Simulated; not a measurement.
# S2LaCs, PBE: a self-consistent calculation at fixed positions

Program: an electronic-structure code (development build), plane waves with its own PAW datasets. The cell is a known structure type with other elements put in, then strained and with its atoms displaced. It was generated, and needn't be a real material.

## Input

Lengths are in Å, energies in eV and positions fractional. Keys for the starting density, mixing and convergence are left out.

```yaml
crystal:
  lattice:
    - [4.302862, -0.010106, -0.026455]
    - [-2.160183, 3.789202, 0.030885]
    - [-2.199687, 1.301381, 7.410628]
  atoms:
    - { symbol: S, position: [0.225031, 0.756613, 0.707617] }
    - { symbol: S, position: [0.746152, 0.25038, 0.293221] }
    - { symbol: La, position: [0.466059, 0.513585, 0.49264] }
    - { symbol: Cs, position: [0.009034, 0.013381, 0.021328] }
kpoints:
  mp_grid: { grid: [5, 5, 3], shift: [0.5, 0.5, 0.5] }
magnetization:
  spin_polarized: false
scf:
  occupations: { method: fermi_dirac }
  lower_state_search: "off"
hamiltonian:
  pseudopotentials: { kind: paw }
  xc: pbe
basis:
  ecutwfc: 420
```

## Result

- Free energy: -13732.1303 eV per cell, -3433.0326 eV per atom (its zero depends on the PAW datasets)
- Energy extrapolated to zero smearing: -13732.1303 eV per cell
- Valence electrons: 32
- k-points at the start of the run: 38
- Spin: not polarised

Electrons near each atom are the smooth valence density's integral over a sphere (radii in Å: S 1.32, La 1.40, Cs 1.40). The spheres may overlap, only waves up to 11 Å⁻¹ are summed, and the values aren't ionic charges.

| Atom | Electrons |
|---|---|
| S 1 | 5.33 |
| S 2 | 5.41 |
| La 3 | 8.15 |
| Cs 4 | 6.75 |

Long-wave Fourier components of the smooth valence density, as its integral over the cell times exp(-iG·r), in electrons:

| h k l | d, Å | Re | Im |
|---|---|---|---|
| 0 0 1 | 7.391 | -4.60 | -1.34 |
| 0 1 0 | 3.724 | -0.93 | 0.08 |
| 1 -1 -1 | 3.705 | 0.39 | -0.52 |
| 0 0 2 | 3.695 | 3.26 | -0.58 |
| 1 0 0 | 3.678 | -0.46 | -1.31 |
| 0 1 1 | 3.591 | 2.34 | -0.93 |
| 1 0 -1 | 3.544 | 2.27 | 0.54 |
| 1 -1 0 | 3.534 | 2.01 | 0.85 |
| 1 -1 -2 | 3.127 | 12.5 | 2.43 |
| 0 1 -1 | 3.112 | 13.0 | -0.51 |
| 1 0 1 | 3.088 | 12.6 | 0.95 |
| 0 1 2 | 2.892 | 1.34 | -1.03 |
| 1 0 -2 | 2.864 | 1.21 | 0.31 |
| 1 -1 1 | 2.841 | 0.90 | -1.33 |

This state isn't known to be the ground state.
